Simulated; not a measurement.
# SmRu2Si2, r2SCAN: a self-consistent calculation at fixed positions

Program: an electronic-structure code (development build), plane waves with its own PAW datasets. The cell is a known structure type with other elements put in, then strained and with its atoms displaced. It was generated, and needn't be a real material.

## Input

Lengths are in Å, energies in eV and positions fractional. Keys for the starting density, mixing and convergence are left out.

```yaml
crystal:
  lattice:
    - [0.043891, 4.108863, 0.002098]
    - [4.06141, 0.043891, 0.013384]
    - [2.036617, 2.073864, -5.082869]
  atoms:
    - { symbol: Sm, position: [0.009028, 0.00325, 0.987717] }
    - { symbol: Ru, position: [0.754198, 0.260815, 0.479234] }
    - { symbol: Ru, position: [0.252475, 0.751303, 0.490903] }
    - { symbol: Si, position: [0.375659, 0.380991, 0.255505] }
    - { symbol: Si, position: [0.630197, 0.634309, 0.725968] }
kpoints:
  mp_grid: { grid: [5, 5, 4], shift: [0.5, 0.0, 0.5] }
magnetization:
  spin_polarized: false
scf:
  occupations: { method: fermi_dirac }
  lower_state_search: standard
hamiltonian:
  pseudopotentials: { kind: paw }
  xc: r2scan
basis:
  ecutwfc: 500
```

## Result

- Free energy: -21317.1082 eV per cell, -4263.4216 eV per atom (its zero depends on the PAW datasets)
- Energy extrapolated to zero smearing: -21317.0009 eV per cell
- Valence electrons: 56
- k-points at the start of the run: 50
- Spin: not polarised

Electrons near each atom are the smooth valence density's integral over a sphere (radii in Å: Sm 1.40, Ru 1.40, Si 1.40). The spheres may overlap, only waves up to 11 Å⁻¹ are summed, and the values aren't ionic charges.

| Atom | Electrons |
|---|---|
| Sm 1 | 13.67 |
| Ru 2 | 15.52 |
| Ru 3 | 15.52 |
| Si 4 | 4.03 |
| Si 5 | 3.93 |

Long-wave Fourier components of the smooth valence density, as its integral over the cell times exp(-iG·r), in electrons:

| h k l | d, Å | Re | Im |
|---|---|---|---|
| 0 0 1 | 5.090 | -14.7 | -1.57 |
| 1 0 0 | 3.811 | 8.12 | -0.56 |
| 1 0 1 | 3.808 | 8.93 | 0.17 |
| 0 1 0 | 3.780 | 7.27 | -0.06 |
| 0 1 1 | 3.763 | 7.98 | 0.57 |
| 1 1 1 | 2.920 | -8.47 | -0.69 |
| 1 -1 0 | 2.857 | -8.39 | -0.56 |
| 1 0 -1 | 2.618 | 7.79 | -1.00 |
| 1 0 2 | 2.615 | 7.43 | 0.65 |
| 0 1 -1 | 2.612 | 9.60 | -0.99 |
| 0 1 2 | 2.596 | 9.14 | 1.17 |
| 0 0 2 | 2.545 | 21.7 | 3.98 |
| 1 1 0 | 2.538 | 23.3 | -1.50 |
| 1 1 2 | 2.527 | 22.9 | 2.61 |

This state isn't known to be the ground state.
